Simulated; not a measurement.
# Mn2Tm2Rb2, a composed functional: a self-consistent calculation at fixed positions

Program: an electronic-structure code (development build), plane waves with its own PAW datasets. The cell is a known structure type with other elements put in, at an estimated volume. It was generated, and needn't be a real material.

## Input

Lengths are in Å, energies in eV and positions fractional. Keys for the starting density, mixing and convergence are left out.

```yaml
crystal:
  lattice:
    - [4.383591, 0.0, 0.0]
    - [0.0, 4.383591, 0.0]
    - [0.0, 0.0, 8.174278]
  atoms:
    - { symbol: Mn, position: [0.0, 0.0, 0.0] }
    - { symbol: Mn, position: [0.5, 0.5, 0.0] }
    - { symbol: Tm, position: [0.0, 0.5, 0.1764] }
    - { symbol: Tm, position: [0.5, 0.0, 0.8236] }
    - { symbol: Rb, position: [0.0, 0.5, 0.6414] }
    - { symbol: Rb, position: [0.5, 0.0, 0.3586] }
kpoints:
  mp_grid: { grid: [4, 4, 3], shift: [0.5, 0.5, 0.5] }
magnetization:
  spin_polarized: false
scf:
  occupations: { method: fermi_dirac, width: 0.0258 }
  lower_state_search: "off"
hamiltonian:
  pseudopotentials: { kind: paw }
  xc: { exchange: { rpbe: 0.21, pbe: 0.79 }, correlation: pbe }
basis:
  ecutwfc: 420
```

## Result

- Free energy: -40157.5626 eV per cell, -6692.9271 eV per atom (its zero depends on the PAW datasets)
- Energy extrapolated to zero smearing: -40157.5338 eV per cell
- Valence electrons: 94
- k-points at the start of the run: 6
- Spin: not polarised

Electrons near each atom are the smooth valence density's integral over a sphere (radii in Å: Mn 1.40, Tm 1.40, Rb 1.40). The spheres may overlap, only waves up to 11 Å⁻¹ are summed, and the values aren't ionic charges.

| Atom | Electrons |
|---|---|
| Mn 1 | 14.49 |
| Mn 2 | 14.49 |
| Tm 3 | 21.20 |
| Tm 4 | 21.20 |
| Rb 5 | 7.51 |
| Rb 6 | 7.51 |

Long-wave Fourier components of the smooth valence density, as its integral over the cell times exp(-iG·r), in electrons:

| h k l | d, Å | Re | Im |
|---|---|---|---|
| 0 0 1 | 8.174 | 37.9 | 0.00 |
| 0 1 1 | 3.863 | 0.00 | 23.5 |
| 0 1 -1 | 3.863 | 0.00 | -23.5 |
| 1 0 1 | 3.863 | 0.00 | -23.5 |
| 1 0 -1 | 3.863 | 0.00 | 23.5 |
| 1 1 0 | 3.100 | -19.5 | 0.00 |
| 1 -1 0 | 3.100 | -19.5 | 0.00 |
| 0 1 2 | 2.989 | 0.00 | 33.2 |
| 0 1 -2 | 2.989 | 0.00 | -33.2 |
| 1 0 2 | 2.989 | 0.00 | -33.2 |
| 1 0 -2 | 2.989 | 0.00 | 33.2 |
| 1 1 1 | 2.898 | 11.5 | 0.00 |
| 1 1 -1 | 2.898 | 11.5 | 0.00 |
| 1 -1 1 | 2.898 | 11.5 | 0.00 |

This state isn't known to be the ground state.
